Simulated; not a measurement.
# Cl2, PBE: a self-consistent calculation at fixed positions

Program: an electronic-structure code (development build), plane waves with its own PAW datasets. The system is an isolated atom, molecule or cluster in a periodic box.

## Input

Lengths are in Å, energies in eV and positions fractional. Keys for the starting density, mixing and convergence are left out.

```yaml
crystal:
  lattice:
    - [10.086968, 0.0, 0.0]
    - [0.0, 8.634613, 0.0]
    - [0.0, 0.0, 8.482518]
  atoms:
    - { symbol: Cl, position: [0.862514, 0.056722, 0.461024] }
    - { symbol: Cl, position: [0.764741, 0.960371, 0.602559] }
kpoints:
  mp_grid: { grid: [1, 1, 1], shift: [0.0, 0.0, 0.0] }
magnetization:
  spin_polarized: false
scf:
  occupations: { method: fermi_dirac }
  lower_state_search: "off"
hamiltonian:
  pseudopotentials: { kind: paw }
  xc: pbe
basis:
  ecutwfc: 420
```

## Result

- Free energy: -2158.0656 eV per cell, -1079.0328 eV per atom (its zero depends on the PAW datasets)
- Energy extrapolated to zero smearing: -2158.0656 eV per cell
- Valence electrons: 14
- k-points at the start of the run: 1
- Spin: not polarised

Electrons near each atom are the smooth valence density's integral over a sphere (radii in Å: Cl 1.28). The spheres may overlap, only waves up to 11 Å⁻¹ are summed, and the values aren't ionic charges.

| Atom | Electrons |
|---|---|
| Cl 1 | 6.64 |
| Cl 2 | 6.64 |

Long-wave Fourier components of the smooth valence density, as its integral over the cell times exp(-iG·r), in electrons:

| h k l | d, Å | Re | Im |
|---|---|---|---|
| 1 0 0 | 10.087 | 4.87 | 11.5 |
| 0 1 0 | 8.635 | 12.2 | -0.66 |
| 0 0 1 | 8.482 | -11.3 | 2.29 |
| 1 1 0 | 6.559 | 4.32 | 8.87 |
| 1 -1 0 | 6.559 | 4.05 | 11.2 |
| 1 0 1 | 6.492 | -6.66 | -9.75 |
| 1 0 -1 | 6.492 | -1.74 | -8.61 |
| 0 1 1 | 6.051 | -11.1 | 2.89 |
| 0 1 -1 | 6.051 | -8.52 | -1.25 |
| 1 1 1 | 5.189 | -6.53 | -8.54 |
| 1 1 -1 | 5.189 | -1.36 | -5.25 |
| 1 -1 1 | 5.189 | -5.14 | -8.46 |
| 1 -1 -1 | 5.189 | -1.44 | -9.75 |
| 2 0 0 | 5.043 | -6.17 | 6.35 |

This state isn't known to be the ground state.
